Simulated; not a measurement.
# Ge2Pd2Yb2, r2SCAN: a self-consistent calculation at fixed positions

Program: an electronic-structure code (development build), plane waves with its own PAW datasets. The cell is a known structure type with other elements put in, at an estimated volume. It was generated, and needn't be a real material.

## Input

Lengths are in Å, energies in eV and positions fractional. Keys for the starting density, mixing and convergence are left out.

```yaml
crystal:
  lattice:
    - [-2.174182, 3.472658, 3.744122]
    - [4.348363, 0.0, 0.0]
    - [2.174182, 3.472658, -3.744122]
  atoms:
    - { symbol: Ge, position: [0.656, 0.341, 0.974] }
    - { symbol: Ge, position: [0.026, 0.341, 0.344] }
    - { symbol: Pd, position: [0.2275, 0.0057, 0.2161] }
    - { symbol: Pd, position: [0.7839, 0.0057, 0.7725] }
    - { symbol: Yb, position: [0.6371, 0.6371, 0.3629] }
    - { symbol: Yb, position: [0.2077, 0.7077, 0.7923] }
kpoints:
  mp_grid: { grid: [4, 5, 4], shift: [0.5, 0.5, 0.5] }
magnetization:
  spin_polarized: false
scf:
  occupations: { method: gaussian, width: 0.0375 }
  lower_state_search: standard
hamiltonian:
  pseudopotentials: { kind: paw }
  xc: r2scan
basis:
  ecutwfc: 500
```

## Result

- Free energy: -50194.5072 eV per cell, -8365.7512 eV per atom (its zero depends on the PAW datasets)
- Energy extrapolated to zero smearing: -50194.5063 eV per cell
- Valence electrons: 112
- k-points at the start of the run: 26
- Spin: not polarised

Electrons near each atom are the smooth valence density's integral over a sphere (radii in Å: Ge 1.40, Pd 1.40, Yb 1.40). The spheres may overlap, only waves up to 11 Å⁻¹ are summed, and the values aren't ionic charges.

| Atom | Electrons |
|---|---|
| Ge 1 | 13.25 |
| Ge 2 | 13.25 |
| Pd 3 | 17.54 |
| Pd 4 | 17.54 |
| Yb 5 | 22.10 |
| Yb 6 | 22.11 |

Long-wave Fourier components of the smooth valence density, as its integral over the cell times exp(-iG·r), in electrons:

| h k l | d, Å | Re | Im |
|---|---|---|---|
| 0 0 1 | 5.092 | 2.63 | -3.70 |
| 1 0 0 | 5.092 | 2.63 | 3.70 |
| 1 -1 -1 | 3.760 | -1.49 | 12.6 |
| 0 1 0 | 3.760 | -1.49 | 12.6 |
| 1 0 -1 | 3.744 | -0.64 | -9.76 |
| 0 1 1 | 3.686 | -3.89 | 0.00 |
| 1 -1 0 | 3.686 | -3.89 | 0.00 |
| 1 0 1 | 3.473 | -3.22 | 0.00 |
| 0 1 -1 | 2.627 | 17.3 | -14.0 |
| 1 1 0 | 2.627 | 17.3 | -14.0 |
| 1 -1 -2 | 2.627 | 17.3 | -14.0 |
| 2 -1 -1 | 2.627 | 17.3 | -14.0 |
| 0 1 2 | 2.551 | -25.8 | -36.2 |
| 1 1 1 | 2.551 | -25.8 | 36.2 |

This state isn't known to be the ground state.
